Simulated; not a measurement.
# CuP, LDA +U: a self-consistent calculation at fixed positions

Program: an electronic-structure code (development build), plane waves with its own PAW datasets. The cell is a known structure type with other elements put in, at an estimated volume. It was generated, and needn't be a real material.

## Input

Lengths are in Å, energies in eV and positions fractional. Keys for the starting density, mixing and convergence are left out.

```yaml
crystal:
  lattice:
    - [0.0, 2.47085026, 2.47085026]
    - [2.47085026, 0.0, 2.47085026]
    - [2.47085026, 2.47085026, 0.0]
  symmetry: { detect: false, time_reversal: true }
  atoms:
    - { symbol: Cu, position: [0.0, 0.0, 0.0], spin: 2.0 }
    - { symbol: P, position: [0.5, 0.5, 0.5] }
kpoints:
  mp_grid: { grid: [6, 6, 6], shift: [0.0, 0.0, 0.0] }
magnetization:
  spin_polarized: true
scf:
  occupations: { method: fermi_dirac, width: 0.0179 }
  lower_state_search: "off"
hamiltonian:
  pseudopotentials: { kind: paw }
  xc: lda
  hubbard:
    projectors: all-electron-ortho-atomic
    sites: [{ l: d, u_eff: 2.09, site: 0 }]
basis:
  ecutwfc: 420
```

## Result

- Free energy: -7280.8465 eV per cell, -3640.4233 eV per atom (its zero depends on the PAW datasets)
- Energy extrapolated to zero smearing: -7280.8450 eV per cell
- Valence electrons: 24
- k-points at the start of the run: 112
- Spin: collinear, with every site's spin moment under 0.01 μB

Electrons near each atom are the smooth valence density's integral over a sphere (radii in Å: Cu 1.40, P 1.39). The spheres may overlap, only waves up to 11 Å⁻¹ are summed, and the values aren't ionic charges.

| Atom | Electrons |
|---|---|
| Cu 1 | 18.61 |
| P 2 | 4.48 |

Eigenvalues of the Hubbard occupation matrices (spin up; spin down):

- Cu 1 3d: 0.93 0.93 0.99 0.99 0.99; 0.93 0.93 0.99 0.99 0.99

Long-wave Fourier components of the smooth valence density, as its integral over the cell times exp(-iG·r), in electrons:

| h k l | d, Å | Re | Im |
|---|---|---|---|
| 0 0 1 | 2.853 | 12.7 | 0.00 |
| 0 1 0 | 2.853 | 12.7 | 0.00 |
| 1 0 0 | 2.853 | 12.7 | 0.00 |
| 1 1 1 | 2.853 | 12.7 | 0.00 |
| 0 1 1 | 2.471 | 14.1 | 0.00 |
| 1 0 1 | 2.471 | 14.1 | 0.00 |
| 1 1 0 | 2.471 | 14.1 | 0.00 |
| 1 -1 0 | 1.747 | 10.1 | 0.00 |
| 0 1 -1 | 1.747 | 10.1 | 0.00 |
| 1 0 -1 | 1.747 | 10.1 | 0.00 |
| 1 1 2 | 1.747 | 10.1 | 0.00 |
| 1 2 1 | 1.747 | 10.1 | 0.00 |
| 2 1 1 | 1.747 | 10.1 | 0.00 |
| 0 1 2 | 1.490 | 8.68 | 0.00 |

This state isn't known to be the ground state.
